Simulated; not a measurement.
# Sc4Pd4Si6, PBE: a self-consistent calculation at fixed positions

Program: an electronic-structure code (development build), plane waves with its own PAW datasets. The cell is a crystal's, with a point defect. It was generated, and needn't be a real material.

## Input

Lengths are in Å, energies in eV and positions fractional. Keys for the starting density, mixing and convergence are left out.

```yaml
crystal:
  lattice:
    - [-2.103341, 4.72824, 6.770018]
    - [4.111442, -0.058136, 0.013011]
    - [1.965048, 4.82448, -6.880996]
  atoms:
    - { symbol: Sc, position: [0.041034, 0.027302, 0.005094] }
    - { symbol: Sc, position: [0.721036, 0.752209, 0.276846] }
    - { symbol: Sc, position: [0.685888, 0.472586, 0.674162] }
    - { symbol: Sc, position: [0.348654, 0.503731, 0.32933] }
    - { symbol: Pd, position: [0.447933, 0.136202, 0.094466] }
    - { symbol: Pd, position: [0.905439, 0.132719, 0.571096] }
    - { symbol: Pd, position: [0.520045, 0.798616, 0.874285] }
    - { symbol: Pd, position: [0.105385, 0.792832, 0.445381] }
    - { symbol: Si, position: [0.719238, 0.424102, 4.3e-05] }
    - { symbol: Si, position: [0.984954, 0.317931, 0.266082] }
    - { symbol: Si, position: [0.28622, 0.668845, 0.962466] }
    - { symbol: Si, position: [0.063634, 0.690337, 0.739169] }
    - { symbol: Si, position: [0.391705, 0.931104, 0.596591] }
    - { symbol: Si, position: [0.609414, 0.081042, 0.444526] }
kpoints:
  mp_grid: { grid: [3, 5, 3], shift: [0.0, 0.0, 0.5] }
magnetization:
  spin_polarized: false
scf:
  occupations: { method: fermi_dirac }
  lower_state_search: "off"
hamiltonian:
  pseudopotentials: { kind: paw }
  xc: pbe
basis:
  ecutwfc: 420
```

## Result

- Free energy: -40257.6690 eV per cell, -2875.5478 eV per atom (its zero depends on the PAW datasets)
- Energy extrapolated to zero smearing: -40257.5375 eV per cell
- Valence electrons: 140
- k-points at the start of the run: 23
- Spin: not polarised

Electrons near each atom are the smooth valence density's integral over a sphere (radii in Å: Sc 1.40, Pd 1.40, Si 1.40). The spheres may overlap, only waves up to 11 Å⁻¹ are summed, and the values aren't ionic charges.

| Atom | Electrons |
|---|---|
| Sc 1 | 9.28 |
| Sc 2 | 9.49 |
| Sc 3 | 9.54 |
| Sc 4 | 9.45 |
| Pd 5 | 17.39 |
| Pd 6 | 17.40 |
| Pd 7 | 17.58 |
| Pd 8 | 17.43 |
| Si 9 | 3.33 |
| Si 10 | 3.29 |
| Si 11 | 3.84 |
| Si 12 | 3.49 |
| Si 13 | 3.63 |
| Si 14 | 3.63 |

Long-wave Fourier components of the smooth valence density, as its integral over the cell times exp(-iG·r), in electrons:

| h k l | d, Å | Re | Im |
|---|---|---|---|
| 0 0 1 | 7.911 | -6.19 | -4.27 |
| 1 0 0 | 7.744 | -7.48 | 3.08 |
| 1 0 -1 | 6.831 | -19.2 | -6.83 |
| 1 0 1 | 4.774 | -42.8 | -4.90 |
| 1 0 -2 | 4.147 | 4.77 | -6.56 |
| 2 0 -1 | 4.074 | 12.4 | -6.17 |
| 0 0 2 | 3.955 | 18.2 | 1.72 |
| 0 1 0 | 3.942 | 17.9 | 11.7 |
| 1 -1 -1 | 3.929 | 12.3 | 4.61 |
| 2 0 0 | 3.872 | 24.7 | -1.30 |
| 1 -1 0 | 3.815 | 2.28 | 1.07 |
| 0 1 1 | 3.737 | 5.87 | -3.16 |
| 2 0 -2 | 3.415 | 0.20 | -1.04 |
| 0 1 -1 | 3.351 | 8.92 | -3.95 |

This state isn't known to be the ground state.
